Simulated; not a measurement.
# TiNaSe2, a composed functional: a self-consistent calculation at fixed positions

Program: an electronic-structure code (development build), plane waves with its own PAW datasets. The cell is a known structure type with other elements put in, at an estimated volume. It was generated, and needn't be a real material.

## Input

Lengths are in Å, energies in eV and positions fractional. Keys for the starting density, mixing and convergence are left out.

```yaml
crystal:
  lattice:
    - [1.830741, 3.170934, 0.0]
    - [-1.830741, 3.170934, 0.0]
    - [-1.830741, 1.056974, 7.240635]
  atoms:
    - { symbol: Ti, position: [0.0, 0.0, 0.0] }
    - { symbol: Na, position: [0.5, 0.0, 0.5] }
    - { symbol: Se, position: [0.274, 0.452, 0.822] }
    - { symbol: Se, position: [0.726, 0.548, 0.178] }
kpoints:
  mp_grid: { grid: [6, 6, 3], shift: [0.0, 0.5, 0.0] }
magnetization:
  spin_polarized: false
scf:
  occupations: { method: cold, width: 0.0183 }
  lower_state_search: "off"
hamiltonian:
  pseudopotentials: { kind: paw }
  xc:
    exchange: { pbe: { weight: 1.0, kappa: 0.617, mu: 0.1081 } }
    correlation: lyp
basis:
  ecutwfc: 420
```

## Result

- Free energy: -14757.9254 eV per cell, -3689.4813 eV per atom (its zero depends on the PAW datasets)
- Energy extrapolated to zero smearing: -14757.9253 eV per cell
- Valence electrons: 53
- k-points at the start of the run: 33
- Spin: not polarised

Electrons near each atom are the smooth valence density's integral over a sphere (radii in Å: Ti 1.40, Na 1.40, Se 1.40). The spheres may overlap, only waves up to 11 Å⁻¹ are summed, and the values aren't ionic charges.

| Atom | Electrons |
|---|---|
| Ti 1 | 11.25 |
| Na 2 | 8.24 |
| Se 3 | 15.26 |
| Se 4 | 15.26 |

Long-wave Fourier components of the smooth valence density, as its integral over the cell times exp(-iG·r), in electrons:

| h k l | d, Å | Re | Im |
|---|---|---|---|
| 0 0 1 | 7.241 | 15.5 | 0.00 |
| 0 0 2 | 3.620 | 0.22 | 0.00 |
| 0 1 1 | 3.138 | -2.56 | 0.00 |
| 1 0 0 | 3.138 | -2.56 | 0.00 |
| 1 1 0 | 3.138 | -2.56 | 0.00 |
| 1 1 1 | 3.044 | -7.03 | 0.00 |
| 0 1 0 | 3.044 | -7.03 | 0.00 |
| 1 0 -1 | 3.044 | -7.03 | 0.00 |
| 1 0 1 | 2.738 | 30.1 | 0.00 |
| 0 1 2 | 2.738 | 30.0 | 0.00 |
| 1 1 -1 | 2.738 | 30.1 | 0.00 |
| 0 1 -1 | 2.561 | -13.2 | 0.00 |
| 1 1 2 | 2.561 | -13.2 | 0.00 |
| 1 0 -2 | 2.561 | -13.2 | 0.00 |

This state isn't known to be the ground state.
